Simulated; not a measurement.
# Sc2Ce2Ge2, r2SCAN: a self-consistent calculation at fixed positions

Program: an electronic-structure code (development build), plane waves with its own PAW datasets. The cell is a known structure type with other elements put in, then strained and with its atoms displaced. It was generated, and needn't be a real material.

## Input

Lengths are in Å, energies in eV and positions fractional. Keys for the starting density, mixing and convergence are left out.

```yaml
crystal:
  lattice:
    - [0.027639, 4.259881, -0.028904]
    - [4.259391, 0.027639, 0.032637]
    - [2.08356, 2.196858, -7.713597]
  atoms:
    - { symbol: Sc, position: [0.530142, 0.96572, 0.010448] }
    - { symbol: Sc, position: [0.069746, 0.587581, 0.953836] }
    - { symbol: Ce, position: [0.192973, 0.42403, 0.34182] }
    - { symbol: Ce, position: [0.729683, 0.811456, 0.665644] }
    - { symbol: Ge, position: [0.157805, 0.161211, 0.741491] }
    - { symbol: Ge, position: [0.981371, 0.972603, 0.244644] }
kpoints:
  mp_grid: { grid: [5, 5, 3], shift: [0.0, 0.5, 0.5] }
magnetization:
  spin_polarized: false
scf:
  occupations: { method: fermi_dirac }
  lower_state_search: standard
hamiltonian:
  pseudopotentials: { kind: paw }
  xc: r2scan
basis:
  ecutwfc: 500
```

## Result

- Free energy: -26066.9021 eV per cell, -4344.4837 eV per atom (its zero depends on the PAW datasets)
- Energy extrapolated to zero smearing: -26066.6889 eV per cell
- Valence electrons: 74
- k-points at the start of the run: 38
- Spin: not polarised

Electrons near each atom are the smooth valence density's integral over a sphere (radii in Å: Sc 1.40, Ce 1.40, Ge 1.40). The spheres may overlap, only waves up to 11 Å⁻¹ are summed, and the values aren't ionic charges.

| Atom | Electrons |
|---|---|
| Sc 1 | 9.72 |
| Sc 2 | 9.75 |
| Ce 3 | 9.59 |
| Ce 4 | 9.49 |
| Ge 5 | 13.31 |
| Ge 6 | 13.44 |

Long-wave Fourier components of the smooth valence density, as the integral over the cell of the density times exp(-iG·r), in electrons:

| h k l | d, Å | Re | Im |
|---|---|---|---|
| 0 0 1 | 7.714 | 8.49 | 2.44 |
| 0 1 0 | 4.122 | 14.7 | 1.44 |
| 1 0 1 | 4.120 | -1.39 | -6.53 |
| 1 0 0 | 4.091 | 18.4 | -9.71 |
| 0 1 1 | 4.089 | 5.51 | 4.63 |
| 0 0 2 | 3.857 | -14.1 | 1.56 |
| 0 1 -1 | 3.305 | -0.67 | 5.41 |
| 1 0 2 | 3.303 | -7.95 | 10.9 |
| 1 0 -1 | 3.258 | -3.55 | 3.59 |
| 0 1 2 | 3.255 | -9.21 | -1.27 |
| 1 1 1 | 3.032 | 6.68 | -11.9 |
| 1 -1 0 | 2.992 | 11.9 | 8.08 |
| 1 1 0 | 2.823 | -11.0 | 2.66 |
| 1 1 2 | 2.820 | -15.6 | 7.62 |

This state isn't known to be the ground state. Spin polarisation was switched off, and a magnetic state may lie much lower.
